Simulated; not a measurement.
# PdF6P2, a composed functional: a self-consistent calculation at fixed positions

Program: an electronic-structure code (development build), plane waves with its own PAW datasets. The cell is a known structure type with other elements put in, at an estimated volume. It was generated, and needn't be a real material.

## Input

Lengths are in Å, energies in eV and positions fractional. Keys for the starting density, mixing and convergence are left out.

```yaml
crystal:
  lattice:
    - [0.0, 3.80005022, 3.80005022]
    - [3.80005022, 0.0, 3.80005022]
    - [3.80005022, 3.80005022, 0.0]
  atoms:
    - { symbol: Pd, position: [0.0, 0.0, 0.0] }
    - { symbol: F, position: [0.79, 0.21, 0.21] }
    - { symbol: F, position: [0.21, 0.79, 0.21] }
    - { symbol: F, position: [0.21, 0.79, 0.79] }
    - { symbol: F, position: [0.79, 0.21, 0.79] }
    - { symbol: F, position: [0.21, 0.21, 0.79] }
    - { symbol: F, position: [0.79, 0.79, 0.21] }
    - { symbol: P, position: [0.25, 0.25, 0.25] }
    - { symbol: P, position: [0.75, 0.75, 0.75] }
kpoints:
  mp_grid: { grid: [4, 4, 4], shift: [0.0, 0.0, 0.0] }
magnetization:
  spin_polarized: false
scf:
  occupations: { method: fermi_dirac }
  lower_state_search: "off"
hamiltonian:
  pseudopotentials: { kind: paw }
  xc:
    exchange: { pbe: { weight: 1.0, kappa: 1.039, mu: 0.2038 } }
    correlation: lyp
basis:
  ecutwfc: 420
```

## Result

- Free energy: -13296.5737 eV per cell, -1477.3971 eV per atom (its zero depends on the PAW datasets)
- Energy extrapolated to zero smearing: -13296.4534 eV per cell
- Valence electrons: 70
- k-points at the start of the run: 8
- Spin: not polarised

Electrons near each atom are the smooth valence density's integral over a sphere (radii in Å: Pd 1.40, F 0.96, P 1.39). The spheres may overlap, only waves up to 11 Å⁻¹ are summed, and the values aren't ionic charges.

| Atom | Electrons |
|---|---|
| Pd 1 | 24.66 |
| F 2 | 7.04 |
| F 3 | 7.04 |
| F 4 | 7.04 |
| F 5 | 7.04 |
| F 6 | 7.04 |
| F 7 | 7.04 |
| P 8 | 3.71 |
| P 9 | 3.71 |

Long-wave Fourier components of the smooth valence density, as its integral over the cell times exp(-iG·r), in electrons:

| h k l | d, Å | Re | Im |
|---|---|---|---|
| 0 0 1 | 4.388 | 23.3 | 0.00 |
| 0 1 0 | 4.388 | 23.3 | 0.00 |
| 1 0 0 | 4.388 | 23.3 | 0.00 |
| 1 1 1 | 4.388 | 23.3 | 0.00 |
| 0 1 1 | 3.800 | 21.7 | 0.00 |
| 1 0 1 | 3.800 | 21.7 | 0.00 |
| 1 1 0 | 3.800 | 21.7 | 0.00 |
| 1 2 1 | 2.687 | 5.10 | 0.00 |
| 2 1 1 | 2.687 | 5.10 | 0.00 |
| 0 1 -1 | 2.687 | 5.10 | 0.00 |
| 1 0 -1 | 2.687 | 5.10 | 0.00 |
| 1 1 2 | 2.687 | 5.10 | 0.00 |
| 1 -1 0 | 2.687 | 5.10 | 0.00 |
| 0 1 2 | 2.292 | 7.12 | 0.00 |

This state isn't known to be the ground state.
